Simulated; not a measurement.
# IrO6Ba2Sr, r2SCAN: a self-consistent calculation at fixed positions

Program: an electronic-structure code (development build), plane waves with its own PAW datasets. The cell is strained, with displaced atoms. It was generated, and needn't be a real material.

## Input

Lengths are in Å, energies in eV and positions fractional. Keys for the starting density, mixing and convergence are left out.

```yaml
crystal:
  lattice:
    - [5.807445, -0.01889, 0.112488]
    - [2.845047, 5.231555, 0.03571]
    - [2.948458, 1.702013, 4.990159]
  atoms:
    - { symbol: Ir, position: [0.507632, 0.480936, 0.503656] }
    - { symbol: O, position: [0.744761, 0.708484, 0.272774] }
    - { symbol: O, position: [0.282583, 0.734806, 0.703619] }
    - { symbol: O, position: [0.716019, 0.295573, 0.718368] }
    - { symbol: O, position: [0.283293, 0.266282, 0.728169] }
    - { symbol: O, position: [0.268308, 0.723705, 0.288194] }
    - { symbol: O, position: [0.732785, 0.268429, 0.278778] }
    - { symbol: Ba, position: [0.234418, 0.252115, 0.277693] }
    - { symbol: Ba, position: [0.733406, 0.778025, 0.73495] }
    - { symbol: Sr, position: [0.993127, 0.015351, 0.006865] }
kpoints:
  mp_grid: { grid: [4, 4, 4], shift: [0.5, 0.5, 0.5] }
magnetization:
  spin_polarized: false
scf:
  occupations: { method: fermi_dirac, width: 0.0358 }
  lower_state_search: "off"
hamiltonian:
  pseudopotentials: { kind: paw }
  xc: r2scan
basis:
  ecutwfc: 500
```

## Result

- Free energy: -30850.2506 eV per cell, -3085.0251 eV per atom (its zero depends on the PAW datasets)
- Energy extrapolated to zero smearing: -30850.2255 eV per cell
- Valence electrons: 83
- k-points at the start of the run: 32
- Spin: not polarised

Electrons near each atom are the smooth valence density's integral over a sphere (radii in Å: Ir 1.40, O 0.95, Ba 1.40, Sr 1.40). The spheres may overlap, only waves up to 11 Å⁻¹ are summed, and the values aren't ionic charges.

| Atom | Electrons |
|---|---|
| Ir 1 | 17.43 |
| O 2 | 5.74 |
| O 3 | 5.70 |
| O 4 | 5.80 |
| O 5 | 5.82 |
| O 6 | 5.71 |
| O 7 | 5.79 |
| Ba 8 | 7.34 |
| Ba 9 | 7.34 |
| Sr 10 | 8.39 |

Long-wave Fourier components of the smooth valence density, as its integral over the cell times exp(-iG·r), in electrons:

| h k l | d, Å | Re | Im |
|---|---|---|---|
| 0 1 0 | 4.957 | -10.7 | -2.25 |
| 0 0 1 | 4.938 | -14.4 | -0.08 |
| 1 1 1 | 4.812 | -10.9 | -1.22 |
| 1 0 0 | 4.780 | -10.9 | 1.00 |
| 1 0 1 | 4.273 | 19.3 | -2.74 |
| 0 1 1 | 4.257 | 19.0 | 1.29 |
| 1 1 0 | 4.128 | 18.8 | -0.18 |
| 0 1 -1 | 3.040 | 13.4 | -0.24 |
| 1 1 2 | 3.019 | 13.4 | -1.02 |
| 1 -1 0 | 3.012 | 12.7 | -1.73 |
| 1 2 1 | 2.975 | 12.4 | -1.45 |
| 1 0 -1 | 2.952 | 12.6 | 3.32 |
| 2 1 1 | 2.902 | 12.1 | 0.46 |
| 1 -1 1 | 2.602 | -2.53 | 2.51 |

This state isn't known to be the ground state.
